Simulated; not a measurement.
# Ga2O6La2, r2SCANh: a self-consistent calculation at fixed positions

Program: an electronic-structure code (development build), plane waves with its own PAW datasets. The cell is strained, with displaced atoms. It was generated, and needn't be a real material.

## Input

Lengths are in Å, energies in eV and positions fractional. Keys for the starting density, mixing and convergence are left out.

```yaml
crystal:
  lattice:
    - [2.733456, 1.581571, 4.548588]
    - [-2.680339, 1.603211, 4.507978]
    - [0.045299, -3.208535, 4.536775]
  atoms:
    - { symbol: Ga, position: [0.998823, 0.987734, 0.037936] }
    - { symbol: Ga, position: [0.436779, 0.565057, 0.464314] }
    - { symbol: O, position: [0.817987, 0.662806, 0.239112] }
    - { symbol: O, position: [0.183873, 0.839217, 0.702631] }
    - { symbol: O, position: [0.711985, 0.209238, 0.821451] }
    - { symbol: O, position: [0.155829, 0.326933, 0.774289] }
    - { symbol: O, position: [0.768466, 0.181179, 0.258039] }
    - { symbol: O, position: [0.316891, 0.713847, 0.219901] }
    - { symbol: La, position: [0.209819, 0.277742, 0.255718] }
    - { symbol: La, position: [0.729176, 0.789183, 0.741391] }
kpoints:
  mp_grid: { grid: [3, 3, 2], shift: [0, 0, 0] }
magnetization:
  spin_polarized: false
scf:
  occupations: { method: fermi_dirac }
hamiltonian:
  pseudopotentials: { kind: paw }
  xc: r2scanh
basis:
  ecutwfc: 500
```

## Result

The hybrid ran on the mesh above. Its free energy and density were then corrected to a 4×4×4 mesh, by adding the change that an r2SCAN run showed between the two meshes.

- Free energy: -23527.7282 eV per cell, -2352.7728 eV per atom (its zero depends on the PAW datasets)
- Valence electrons: 84
- k-points at the start of the run: 10
- Spin: not polarised

Electrons near each atom are the smooth valence density's integral over a sphere (radii in Å: Ga 1.40, O 0.95, La 1.40). The spheres may overlap, only waves up to 11 Å⁻¹ are summed, and the values aren't ionic charges.

| Atom | Electrons |
|---|---|
| Ga 1 | 14.00 |
| Ga 2 | 14.09 |
| O 3 | 5.84 |
| O 4 | 5.79 |
| O 5 | 5.71 |
| O 6 | 5.76 |
| O 7 | 5.95 |
| O 8 | 6.13 |
| La 9 | 8.30 |
| La 10 | 8.16 |

Long-wave Fourier components of the smooth valence density, as the integral over the cell of the density times exp(-iG·r), in electrons:

| h k l | d, Å | Re | Im |
|---|---|---|---|
| 0 0 1 | 4.532 | 2.10 | -5.52 |
| 1 1 1 | 4.531 | -1.53 | -3.71 |
| 1 0 0 | 4.457 | 6.21 | -2.58 |
| 0 1 0 | 4.448 | 1.27 | 4.23 |
| 1 1 0 | 3.915 | 18.1 | 2.17 |
| 1 0 1 | 3.910 | 15.2 | 6.46 |
| 0 1 1 | 3.845 | 17.0 | -0.83 |
| 1 1 2 | 2.778 | 14.7 | -1.36 |
| 2 1 1 | 2.768 | 14.3 | 7.23 |
| 0 1 -1 | 2.765 | 12.9 | -8.71 |
| 1 0 -1 | 2.746 | 14.7 | 4.03 |
| 1 2 1 | 2.741 | 17.8 | -3.40 |
| 1 -1 0 | 2.707 | 11.1 | 9.77 |
| 2 1 2 | 2.372 | 2.23 | -9.86 |

This state isn't known to be the ground state.
